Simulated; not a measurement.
# SmBr2, LDA with spin-orbit coupling: a self-consistent calculation at fixed positions

Program: an electronic-structure code (development build), plane waves with its own PAW datasets. The cell is a known structure type with other elements put in, then strained and with its atoms displaced. It was generated, and needn't be a real material.

## Input

Lengths are in Å, energies in eV and positions fractional. Keys for the starting density, mixing and convergence are left out.

```yaml
crystal:
  lattice:
    - [4.383192, -0.064066, 0.014436]
    - [-2.247079, 3.883976, -0.068453]
    - [0.059981, -2.680574, 6.573443]
  atoms:
    - { symbol: Sm, position: [0.027664, 0.994201, 0.985846], spin: 5, spin_axis: [0.00845, -0.37759, 0.92594] }
    - { symbol: Br, position: [0.254282, 0.552318, 0.770117] }
    - { symbol: Br, position: [0.753047, 0.531148, 0.305683] }
kpoints:
  mp_grid: { grid: [5, 5, 3], shift: [0.5, 0.0, 0.5] }
magnetization:
  noncollinear: true
  spin_orbit: true
scf:
  occupations: { method: fermi_dirac }
hamiltonian:
  pseudopotentials: { kind: paw_fr }
  xc: lda
basis:
  ecutwfc: 420
```

## Result

- Free energy: -13450.2978 eV per cell, -4483.4326 eV per atom (its zero depends on the PAW datasets)
- Energy extrapolated to zero smearing: -13450.1808 eV per cell
- Valence electrons: 30
- k-points at the start of the run: 75
- Spin: spinor wavefunctions
- Total spin moment of the cell: about (2.0, 5.6, -0.5) μB

Electrons near each atom are the smooth valence density's integral over a sphere (radii in Å: Sm 1.40, Br 1.40). The spheres may overlap, only waves up to 11 Å⁻¹ are summed, and the values aren't ionic charges. The spin moments are the program's own, under a smooth weight round each atom that overlaps its neighbours', so an atom can show some of a neighbour's spin and they needn't add up to the total.

| Atom | Electrons | Spin moment (x, y, z), μB |
|---|---|---|
| Sm 1 | 13.77 | 1.81, 5.12, -0.43 |
| Br 2 | 6.14 | 0.00, 0.00, 0.00 |
| Br 3 | 6.01 | -0.01, -0.01, 0.00 |

Long-wave Fourier components of the smooth valence density, as its integral over the cell times exp(-iG·r), in electrons:

| h k l | d, Å | Re | Im |
|---|---|---|---|
| 0 0 1 | 6.530 | 12.2 | 1.42 |
| 0 1 -1 | 3.801 | 12.0 | -0.59 |
| 1 -1 0 | 3.768 | 9.75 | -2.34 |
| 1 0 0 | 3.687 | 10.1 | -1.80 |
| 1 -1 1 | 3.615 | 2.61 | -1.27 |
| 0 1 0 | 3.543 | 2.93 | 2.32 |
| 1 0 -1 | 3.525 | 2.53 | -4.22 |
| 0 0 2 | 3.265 | 3.66 | 4.74 |
| 0 1 -2 | 3.076 | 14.7 | -0.08 |
| 1 -1 -1 | 2.998 | 13.5 | 0.02 |
| 1 0 1 | 2.968 | 14.2 | -2.15 |
| 1 -1 2 | 2.779 | 9.46 | -0.58 |
| 1 0 -2 | 2.728 | 8.41 | -2.37 |
| 0 1 1 | 2.702 | 7.96 | 0.96 |

This state isn't known to be the ground state. An open f shell has many self-consistent states, and a run often ends in a higher one.
